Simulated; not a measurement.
# Cs2Se6Tb2Co2, r2SCAN: a self-consistent calculation at fixed positions

Program: an electronic-structure code (development build), plane waves with its own PAW datasets. The cell is a known structure type with other elements put in, then strained and with its atoms displaced. It was generated, and needn't be a real material.

## Input

Lengths are in Å, energies in eV and positions fractional. Keys for the starting density, mixing and convergence are left out.

```yaml
crystal:
  lattice:
    - [4.038394, -0.088379, -0.043741]
    - [2.18722, -8.074807, -0.045217]
    - [0.115516, -0.03243, -10.769874]
  atoms:
    - { symbol: Cs, position: [0.748161, 0.52011, 0.733716] }
    - { symbol: Cs, position: [0.268791, 0.527315, 0.239919] }
    - { symbol: Se, position: [0.007623, 0.917762, 0.75111] }
    - { symbol: Se, position: [0.999072, 0.128452, 0.260064] }
    - { symbol: Tb, position: [0.97435, 0.011388, 0.98404] }
    - { symbol: Tb, position: [0.059084, 0.030047, 0.483065] }
    - { symbol: Se, position: [0.351671, 0.226552, 0.908391] }
    - { symbol: Se, position: [0.61464, 0.774528, 0.441319] }
    - { symbol: Se, position: [0.570349, 0.753125, 0.063894] }
    - { symbol: Se, position: [0.395961, 0.207526, 0.558758] }
    - { symbol: Co, position: [0.450593, 0.078173, 0.731636] }
    - { symbol: Co, position: [0.641249, 0.91949, 0.227462] }
kpoints:
  mp_grid: { grid: [5, 3, 2], shift: [0.0, 0.5, 0.0] }
magnetization:
  spin_polarized: false
scf:
  occupations: { method: fermi_dirac }
  lower_state_search: standard
hamiltonian:
  pseudopotentials: { kind: paw }
  xc: r2scan
basis:
  ecutwfc: 500
```

## Result

- Free energy: -74418.3871 eV per cell, -6201.5323 eV per atom (its zero depends on the PAW datasets)
- Energy extrapolated to zero smearing: -74418.1851 eV per cell
- Valence electrons: 186
- k-points at the start of the run: 16
- Spin: not polarised

Electrons near each atom are the smooth valence density's integral over a sphere (radii in Å: Cs 1.40, Se 1.40, Tb 1.40, Co 1.39). The spheres may overlap, only waves up to 11 Å⁻¹ are summed, and the values aren't ionic charges.

| Atom | Electrons |
|---|---|
| Cs 1 | 6.69 |
| Cs 2 | 6.71 |
| Se 3 | 15.21 |
| Se 4 | 15.12 |
| Tb 5 | 16.83 |
| Tb 6 | 17.07 |
| Se 7 | 15.22 |
| Se 8 | 15.07 |
| Se 9 | 15.12 |
| Se 10 | 15.49 |
| Co 11 | 17.03 |
| Co 12 | 16.32 |

Long-wave Fourier components of the smooth valence density, as its integral over the cell times exp(-iG·r), in electrons:

| h k l | d, Å | Re | Im |
|---|---|---|---|
| 0 0 1 | 10.768 | -2.42 | 2.27 |
| 0 1 0 | 8.025 | 80.3 | -4.94 |
| 0 1 1 | 6.451 | 17.9 | 9.86 |
| 0 1 -1 | 6.418 | -24.6 | 1.15 |
| 0 0 2 | 5.384 | -2.28 | 1.47 |
| 0 1 2 | 4.482 | 4.87 | 4.95 |
| 0 1 -2 | 4.460 | -8.52 | -1.21 |
| 0 2 0 | 4.013 | 8.60 | -17.3 |
| 1 1 0 | 3.953 | -17.3 | -7.81 |
| 1 0 0 | 3.874 | -9.79 | -0.78 |
| 0 2 1 | 3.766 | 5.55 | 12.8 |
| 0 2 -1 | 3.753 | -4.56 | 0.59 |
| 1 1 1 | 3.738 | -12.2 | 1.27 |
| 1 1 -1 | 3.685 | 22.6 | 8.93 |

This state isn't known to be the ground state.
